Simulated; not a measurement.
# Re8Ga8Si8, PBE: a self-consistent calculation at fixed positions

Program: an electronic-structure code (development build), plane waves with its own PAW datasets. The cell is disordered. It was generated, and needn't be a real material.

## Input

Lengths are in Å, energies in eV and positions fractional. Keys for the starting density, mixing and convergence are left out.

```yaml
crystal:
  lattice:
    - [7.898728, -1.130109, -0.537934]
    - [0.069578, 5.183214, -0.335327]
    - [0.216311, 0.236487, 8.608545]
  atoms:
    - { symbol: Re, position: [0.946124, 0.396718, 0.736917] }
    - { symbol: Re, position: [0.025413, 0.781011, 0.965704] }
    - { symbol: Re, position: [0.123199, 0.28235, 0.326363] }
    - { symbol: Re, position: [0.432217, 0.55426, 0.293392] }
    - { symbol: Re, position: [0.76069, 0.056392, 0.909257] }
    - { symbol: Re, position: [0.312278, 0.873785, 0.512559] }
    - { symbol: Re, position: [0.429342, 0.423678, 0.605755] }
    - { symbol: Re, position: [0.709113, 0.04374, 0.447309] }
    - { symbol: Ga, position: [0.304079, 0.57603, 0.009457] }
    - { symbol: Ga, position: [0.509585, 0.342304, 0.889998] }
    - { symbol: Ga, position: [0.31575, 0.041503, 0.012917] }
    - { symbol: Ga, position: [0.888179, 0.492473, 0.454619] }
    - { symbol: Ga, position: [0.444444, 0.061442, 0.268769] }
    - { symbol: Ga, position: [0.051391, 0.277358, 0.017741] }
    - { symbol: Ga, position: [0.194394, 0.124648, 0.736937] }
    - { symbol: Ga, position: [0.148656, 0.806515, 0.247119] }
    - { symbol: Si, position: [0.218688, 0.678161, 0.75915] }
    - { symbol: Si, position: [0.87043, 0.044499, 0.18331] }
    - { symbol: Si, position: [0.562801, 0.814327, 0.082102] }
    - { symbol: Si, position: [0.698682, 0.650517, 0.73883] }
    - { symbol: Si, position: [0.7603, 0.506199, 0.021282] }
    - { symbol: Si, position: [0.916185, 0.924918, 0.651856] }
    - { symbol: Si, position: [0.479111, 0.878881, 0.798076] }
    - { symbol: Si, position: [0.738778, 0.670213, 0.262236] }
kpoints:
  mp_grid: { grid: [3, 4, 2], shift: [0.0, 0.5, 0.5] }
magnetization:
  spin_polarized: false
scf:
  occupations: { method: fermi_dirac, width: 0.1294 }
  lower_state_search: "off"
hamiltonian:
  pseudopotentials: { kind: paw }
  xc: pbe
basis:
  ecutwfc: 420
```

## Result

- Free energy: -122278.9994 eV per cell, -5094.9583 eV per atom (its zero depends on the PAW datasets)
- Energy extrapolated to zero smearing: -122278.5802 eV per cell
- Valence electrons: 256
- k-points at the start of the run: 12
- Spin: not polarised

Electrons near each atom are the smooth valence density's integral over a sphere (radii in Å: Re 1.40, Ga 1.40, Si 1.40). The spheres may overlap, only waves up to 11 Å⁻¹ are summed, and the values aren't ionic charges.

| Atom | Electrons |
|---|---|
| Re 1 | 13.95 |
| Re 2 | 14.07 |
| Re 3 | 13.58 |
| Re 4 | 13.84 |
| Re 5 | 14.13 |
| Re 6 | 13.69 |
| Re 7 | 13.61 |
| Re 8 | 13.52 |
| Ga 9 | 12.86 |
| Ga 10 | 12.77 |
| Ga 11 | 12.79 |
| Ga 12 | 12.39 |
| Ga 13 | 12.71 |
| Ga 14 | 12.73 |
| Ga 15 | 12.62 |
| Ga 16 | 12.48 |
| Si 17 | 4.20 |
| Si 18 | 3.94 |
| Si 19 | 4.22 |
| Si 20 | 3.98 |
| Si 21 | 3.98 |
| Si 22 | 3.74 |
| Si 23 | 4.03 |
| Si 24 | 4.18 |

Long-wave Fourier components of the smooth valence density, as its integral over the cell times exp(-iG·r), in electrons:

| h k l | d, Å | Re | Im |
|---|---|---|---|
| 0 0 1 | 8.597 | 14.8 | -3.05 |
| 1 0 0 | 7.926 | 1.68 | -36.2 |
| 1 0 -1 | 5.982 | 23.3 | -17.1 |
| 1 0 1 | 5.684 | -2.57 | -1.67 |
| 0 1 0 | 5.150 | 4.63 | -16.5 |
| 1 -1 0 | 4.589 | -9.71 | 1.90 |
| 0 1 -1 | 4.504 | -9.08 | 5.58 |
| 0 1 1 | 4.337 | 23.6 | -7.68 |
| 0 0 2 | 4.299 | 13.9 | 28.5 |
| 1 1 0 | 4.090 | 3.37 | -3.81 |
| 1 -1 1 | 4.063 | 15.3 | 7.99 |
| 1 -1 -1 | 4.034 | 3.14 | -10.5 |
| 2 0 0 | 3.963 | 4.01 | 20.2 |
| 1 0 -2 | 3.863 | 19.1 | 8.21 |

This state isn't known to be the ground state.
